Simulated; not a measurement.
# N2Bi2Ca5, PBE: a self-consistent calculation at fixed positions

Program: an electronic-structure code (development build), plane waves with its own PAW datasets. The cell is a crystal's, with a point defect. It was generated, and needn't be a real material.

## Input

Lengths are in Å, energies in eV and positions fractional. Keys for the starting density, mixing and convergence are left out.

```yaml
crystal:
  lattice:
    - [4.798574, -0.035467, -4.771573]
    - [-0.047196, 4.821968, -0.011728]
    - [4.81346, -0.058924, 4.786459]
  atoms:
    - { symbol: "N", position: [0.0095, 0.49388, 0.509348] }
    - { symbol: "N", position: [0.519959, 0.465455, 0.014271] }
    - { symbol: Bi, position: [0.99151, 0.971233, 0.992513] }
    - { symbol: Bi, position: [0.513019, 0.039387, 0.529013] }
    - { symbol: Ca, position: [0.266697, 0.484935, 0.760787] }
    - { symbol: Ca, position: [0.729141, 0.511059, 0.249131] }
    - { symbol: Ca, position: [0.988821, 0.998382, 0.48197] }
    - { symbol: Ca, position: [0.513595, 0.998148, 0.998151] }
    - { symbol: Ca, position: [0.735568, 0.514061, 0.750013] }
kpoints:
  mp_grid: { grid: [3, 4, 3], shift: [0.5, 0.5, 0.0] }
magnetization:
  spin_polarized: false
scf:
  occupations: { method: fermi_dirac }
  lower_state_search: "off"
hamiltonian:
  pseudopotentials: { kind: paw }
  xc: pbe
basis:
  ecutwfc: 420
```

## Result

- Free energy: -34650.7712 eV per cell, -3850.0857 eV per atom (its zero depends on the PAW datasets)
- Energy extrapolated to zero smearing: -34650.6755 eV per cell
- Valence electrons: 90
- k-points at the start of the run: 18
- Spin: not polarised

Electrons near each atom are the smooth valence density's integral over a sphere (radii in Å: N 1.02, Bi 1.40, Ca 1.40). The spheres may overlap, only waves up to 11 Å⁻¹ are summed, and the values aren't ionic charges.

| Atom | Electrons |
|---|---|
| N 1 | 4.60 |
| N 2 | 4.76 |
| Bi 3 | 12.96 |
| Bi 4 | 13.02 |
| Ca 5 | 8.54 |
| Ca 6 | 8.66 |
| Ca 7 | 8.53 |
| Ca 8 | 8.61 |
| Ca 9 | 8.67 |

Long-wave Fourier components of the smooth valence density, as its integral over the cell times exp(-iG·r), in electrons:

| h k l | d, Å | Re | Im |
|---|---|---|---|
| 0 0 1 | 6.787 | 0.87 | 10.5 |
| 1 0 0 | 6.767 | -2.78 | 12.0 |
| 0 1 0 | 4.821 | 5.80 | -1.29 |
| 1 0 1 | 4.805 | 5.82 | -2.11 |
| 1 0 -1 | 4.779 | -8.78 | 2.49 |
| 0 1 -1 | 3.963 | -0.91 | 8.50 |
| 1 -1 0 | 3.946 | 3.83 | -9.59 |
| 1 1 0 | 3.907 | 0.75 | 0.45 |
| 0 1 1 | 3.899 | 0.72 | -1.49 |
| 1 -1 1 | 3.437 | 7.37 | -2.23 |
| 1 1 -1 | 3.402 | 19.2 | 2.63 |
| 0 0 2 | 3.394 | 18.7 | -1.23 |
| 1 -1 -1 | 3.386 | 18.6 | 0.64 |
| 2 0 0 | 3.383 | 19.4 | -3.58 |

This state isn't known to be the ground state.
